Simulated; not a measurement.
# O3Er, r2SCAN: a self-consistent calculation at fixed positions

Program: an electronic-structure code (development build), plane waves with its own PAW datasets. The cell is a known structure type with other elements put in, then strained and with its atoms displaced. It was generated, and needn't be a real material.

## Input

Lengths are in Å, energies in eV and positions fractional. Keys for the starting density, mixing and convergence are left out.

```yaml
crystal:
  lattice:
    - [3.563462, 0.029324, -0.00478]
    - [0.029324, 3.410865, -0.063037]
    - [-0.00478, -0.063037, 3.632126]
  atoms:
    - { symbol: O, position: [0.97368, 0.504334, 0.465191] }
    - { symbol: O, position: [0.495366, 0.99094, 0.438215] }
    - { symbol: O, position: [0.477927, 0.478515, 0.006504] }
    - { symbol: Er, position: [0.995232, 0.986868, 0.985912] }
kpoints:
  mp_grid: { grid: [5, 5, 5], shift: [0.5, 0.5, 0.0] }
magnetization:
  spin_polarized: false
scf:
  occupations: { method: gaussian, width: 0.1363 }
  lower_state_search: standard
hamiltonian:
  pseudopotentials: { kind: paw }
  xc: r2scan
basis:
  ecutwfc: 500
```

## Result

- Free energy: -13799.2536 eV per cell, -3449.8134 eV per atom (its zero depends on the PAW datasets)
- Energy extrapolated to zero smearing: -13799.1857 eV per cell
- Valence electrons: 40
- k-points at the start of the run: 63
- Spin: not polarised

Electrons near each atom are the smooth valence density's integral over a sphere (radii in Å: O 0.95, Er 1.40). The spheres may overlap, only waves up to 11 Å⁻¹ are summed, and the values aren't ionic charges.

| Atom | Electrons |
|---|---|
| O 1 | 5.43 |
| O 2 | 5.38 |
| O 3 | 5.44 |
| Er 4 | 19.84 |

Long-wave Fourier components of the smooth valence density, as its integral over the cell times exp(-iG·r), in electrons:

| h k l | d, Å | Re | Im |
|---|---|---|---|
| 0 0 1 | 3.630 | 11.6 | -1.67 |
| 1 0 0 | 3.563 | 11.1 | 0.45 |
| 0 1 0 | 3.409 | 10.8 | 1.04 |
| 1 0 -1 | 2.546 | 8.69 | -2.57 |
| 1 0 1 | 2.540 | 8.76 | 1.21 |
| 0 1 -1 | 2.531 | 9.06 | -0.41 |
| 1 1 0 | 2.484 | 8.62 | 1.60 |
| 1 -1 0 | 2.443 | 8.68 | -1.25 |
| 0 1 1 | 2.442 | 8.76 | 0.81 |
| 1 1 -1 | 2.077 | 19.6 | 0.02 |
| 1 -1 1 | 2.050 | 19.1 | 2.58 |
| 1 1 1 | 2.024 | 18.5 | 5.18 |
| 1 -1 -1 | 2.004 | 18.7 | -2.60 |
| 0 0 2 | 1.815 | 15.5 | 4.16 |

This state isn't known to be the ground state.
